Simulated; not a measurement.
# Cr3AlB4, PBE: a self-consistent calculation at fixed positions

Program: an electronic-structure code (development build), plane waves with its own PAW datasets. The cell is a slab in vacuum. It was generated, and needn't be a real material.

## Input

Lengths are in Å, energies in eV and positions fractional. Keys for the starting density, mixing and convergence are left out.

```yaml
crystal:
  lattice:
    - [4.328458, 0.0, 0.0]
    - [2.455921, 8.323442, 0.0]
    - [0.0, 0.0, 13.78952]
  atoms:
    - { symbol: Cr, position: [0.219132, 0.010453, 0.07262] }
    - { symbol: Cr, position: [0.146965, 0.709209, 0.037305] }
    - { symbol: Cr, position: [0.352418, 0.340935, 0.105775] }
    - { symbol: Al, position: [0.689936, 0.515593, 0.081176] }
    - { symbol: B, position: [0.809318, 0.908678, 0.090901] }
    - { symbol: B, position: [0.670101, 0.133631, 0.075767] }
    - { symbol: B, position: [0.626459, 0.777585, 0.034667] }
    - { symbol: B, position: [0.85253, 0.257022, 0.118664] }
kpoints:
  mp_grid: { grid: [4, 2, 1], shift: [0.5, 0.0, 0.0] }
magnetization:
  spin_polarized: false
scf:
  occupations: { method: fermi_dirac }
  lower_state_search: "off"
hamiltonian:
  pseudopotentials: { kind: paw }
  xc: pbe
basis:
  ecutwfc: 420
```

## Result

- Free energy: -11284.2796 eV per cell, -1410.5349 eV per atom (its zero depends on the PAW datasets)
- Energy extrapolated to zero smearing: -11284.0134 eV per cell
- Valence electrons: 57
- k-points at the start of the run: 4
- Spin: not polarised

Electrons near each atom are the smooth valence density's integral over a sphere (radii in Å: Cr 1.40, Al 1.40, B 1.15). The spheres may overlap, only waves up to 11 Å⁻¹ are summed, and the values aren't ionic charges.

| Atom | Electrons |
|---|---|
| Cr 1 | 13.15 |
| Cr 2 | 13.29 |
| Cr 3 | 13.40 |
| Al 4 | 2.19 |
| B 5 | 2.90 |
| B 6 | 3.07 |
| B 7 | 2.79 |
| B 8 | 2.93 |

Long-wave Fourier components of the smooth valence density, as its integral over the cell times exp(-iG·r), in electrons:

| h k l | d, Å | Re | Im |
|---|---|---|---|
| 0 0 1 | 13.790 | 48.7 | -24.5 |
| 0 1 0 | 8.323 | 4.76 | 0.45 |
| 0 1 1 | 7.126 | -0.63 | 1.50 |
| 0 1 -1 | 7.126 | 10.0 | 4.59 |
| 0 0 2 | 6.895 | 28.6 | -38.4 |
| 0 1 2 | 5.310 | -2.45 | 5.57 |
| 0 1 -2 | 5.310 | 10.8 | 12.3 |
| 0 0 3 | 4.596 | 6.84 | -38.3 |
| 1 1 0 | 4.223 | 5.09 | 8.43 |
| 0 2 0 | 4.162 | -5.53 | 3.71 |
| 1 0 0 | 4.152 | 1.19 | -20.6 |
| 1 1 1 | 4.038 | 8.84 | 6.10 |
| 1 1 -1 | 4.038 | 1.14 | 7.93 |
| 0 1 3 | 4.024 | -0.17 | 8.85 |

This state isn't known to be the ground state.
